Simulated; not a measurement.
# Hg4O4Ag4S4, PBE: a self-consistent calculation at fixed positions

Program: an electronic-structure code (development build), plane waves with its own PAW datasets. The cell is a known structure type with other elements put in, then strained and with its atoms displaced. It was generated, and needn't be a real material.

## Input

Lengths are in Å, energies in eV and positions fractional. Keys for the starting density, mixing and convergence are left out.

```yaml
crystal:
  lattice:
    - [8.735534, 0.063703, 0.052464]
    - [0.030775, 4.33187, -0.010487]
    - [0.051256, -0.021209, 8.721194]
  atoms:
    - { symbol: Hg, position: [0.248952, 0.503198, 0.781532] }
    - { symbol: Hg, position: [0.744582, 0.470992, 0.218695] }
    - { symbol: O, position: [0.251862, 0.970691, 0.979706] }
    - { symbol: O, position: [0.73351, 0.018999, 0.01896] }
    - { symbol: O, position: [0.269676, 0.018463, 0.493414] }
    - { symbol: O, position: [0.749327, 0.979932, 0.515518] }
    - { symbol: Ag, position: [0.083379, 0.008006, 0.203271] }
    - { symbol: Ag, position: [0.423832, 0.968589, 0.198277] }
    - { symbol: Ag, position: [0.572775, 0.999381, 0.805796] }
    - { symbol: Ag, position: [0.91985, 0.982867, 0.78714] }
    - { symbol: S, position: [0.987325, 0.490514, 0.739144] }
    - { symbol: S, position: [0.495509, 0.492159, 0.744636] }
    - { symbol: S, position: [0.507326, 0.510346, 0.259996] }
    - { symbol: S, position: [0.00333, 0.457524, 0.255989] }
    - { symbol: Hg, position: [0.992947, 0.494054, 0.500857] }
    - { symbol: Hg, position: [0.498948, 0.497159, 0.502374] }
kpoints:
  mp_grid: { grid: [2, 4, 2], shift: [0.5, 0.0, 0.0] }
magnetization:
  spin_polarized: false
scf:
  occupations: { method: fermi_dirac }
  lower_state_search: "off"
hamiltonian:
  pseudopotentials: { kind: paw }
  xc: pbe
basis:
  ecutwfc: 420
```

## Result

- Free energy: -91474.8588 eV per cell, -5717.1787 eV per atom (its zero depends on the PAW datasets)
- Energy extrapolated to zero smearing: -91474.5141 eV per cell
- Valence electrons: 204
- k-points at the start of the run: 8
- Spin: not polarised

Electrons near each atom are the smooth valence density's integral over a sphere (radii in Å: Hg 1.40, O 0.95, Ag 1.40, S 1.32). The spheres may overlap, only waves up to 11 Å⁻¹ are summed, and the values aren't ionic charges.

| Atom | Electrons |
|---|---|
| Hg 1 | 18.77 |
| Hg 2 | 18.88 |
| O 3 | 5.35 |
| O 4 | 5.35 |
| O 5 | 5.28 |
| O 6 | 5.29 |
| Ag 7 | 18.20 |
| Ag 8 | 18.12 |
| Ag 9 | 18.10 |
| Ag 10 | 18.15 |
| S 11 | 6.02 |
| S 12 | 6.03 |
| S 13 | 6.17 |
| S 14 | 6.00 |
| Hg 15 | 19.07 |
| Hg 16 | 19.04 |

Long-wave Fourier components of the smooth valence density, as its integral over the cell times exp(-iG·r), in electrons:

| h k l | d, Å | Re | Im |
|---|---|---|---|
| 1 0 0 | 8.734 | -2.75 | 0.46 |
| 0 0 1 | 8.721 | -10.0 | 0.88 |
| 1 0 1 | 6.208 | 1.97 | -0.30 |
| 1 0 -1 | 6.135 | -6.74 | -2.20 |
| 2 0 0 | 4.367 | 29.1 | 1.00 |
| 0 0 2 | 4.360 | -43.3 | -2.08 |
| 0 1 0 | 4.332 | 4.12 | -0.26 |
| 2 0 1 | 3.924 | -30.6 | -3.98 |
| 1 0 2 | 3.920 | -2.67 | -1.27 |
| 1 1 0 | 3.903 | 2.28 | -4.18 |
| 0 1 -1 | 3.887 | 44.7 | 1.78 |
| 2 0 -1 | 3.886 | -22.2 | -5.72 |
| 1 0 -2 | 3.883 | -2.26 | 2.16 |
| 0 1 1 | 3.872 | 38.5 | 1.75 |

This state isn't known to be the ground state.
